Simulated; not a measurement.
# Mn2V2As2, PBE: a self-consistent calculation at fixed positions

Program: an electronic-structure code (development build), plane waves with its own PAW datasets. The cell matches entry 1008988 of the Crystallography Open Database, at 1.004 times its volume per atom.

## Input

Lengths are in Å, energies in eV and positions fractional. Keys for the starting density, mixing and convergence are left out.

```yaml
crystal:
  lattice:
    - [3.7269, 0.0, 0.0]
    - [0.0, 3.7269, 0.0]
    - [0.0, 0.0, 6.491536]
  atoms:
    - { symbol: Mn, position: [0.0, 0.5, 0.351] }
    - { symbol: Mn, position: [0.5, 0.0, 0.649] }
    - { symbol: V, position: [0.0, 0.0, 0.0] }
    - { symbol: V, position: [0.5, 0.5, 0.0] }
    - { symbol: As, position: [0.0, 0.5, 0.727] }
    - { symbol: As, position: [0.5, 0.0, 0.273] }
kpoints:
  mp_grid: { grid: [5, 5, 3], shift: [0.5, 0.5, 0.0] }
magnetization:
  spin_polarized: false
scf:
  occupations: { method: fermi_dirac, width: 0.0163 }
  lower_state_search: "off"
hamiltonian:
  pseudopotentials: { kind: paw }
  xc: pbe
basis:
  ecutwfc: 420
```

## Result

- Free energy: -23334.9115 eV per cell, -3889.1519 eV per atom (its zero depends on the PAW datasets)
- Energy extrapolated to zero smearing: -23334.9058 eV per cell
- Valence electrons: 86
- k-points at the start of the run: 12
- Spin: not polarised

Electrons near each atom are the smooth valence density's integral over a sphere (radii in Å: Mn 1.40, V 1.40, As 1.40). The spheres may overlap, only waves up to 11 Å⁻¹ are summed, and the values aren't ionic charges.

| Atom | Electrons |
|---|---|
| Mn 1 | 14.38 |
| Mn 2 | 14.38 |
| V 3 | 12.41 |
| V 4 | 12.41 |
| As 5 | 14.40 |
| As 6 | 14.40 |

Long-wave Fourier components of the smooth valence density, as its integral over the cell times exp(-iG·r), in electrons:

| h k l | d, Å | Re | Im |
|---|---|---|---|
| 0 0 1 | 6.492 | 3.14 | 0.00 |
| 0 0 2 | 3.246 | -9.04 | 0.00 |
| 0 1 1 | 3.232 | 0.00 | -3.26 |
| 0 1 -1 | 3.232 | 0.00 | 3.26 |
| 1 0 1 | 3.232 | 0.00 | 3.26 |
| 1 0 -1 | 3.232 | 0.00 | -3.26 |
| 1 1 0 | 2.635 | -22.4 | 0.00 |
| 1 -1 0 | 2.635 | -22.4 | 0.00 |
| 0 1 2 | 2.448 | 0.00 | -12.2 |
| 0 1 -2 | 2.448 | 0.00 | 12.2 |
| 1 0 2 | 2.448 | 0.00 | 12.2 |
| 1 0 -2 | 2.448 | 0.00 | -12.2 |
| 1 1 1 | 2.442 | 27.1 | 0.00 |
| 1 1 -1 | 2.442 | 27.1 | 0.00 |

This state isn't known to be the ground state.
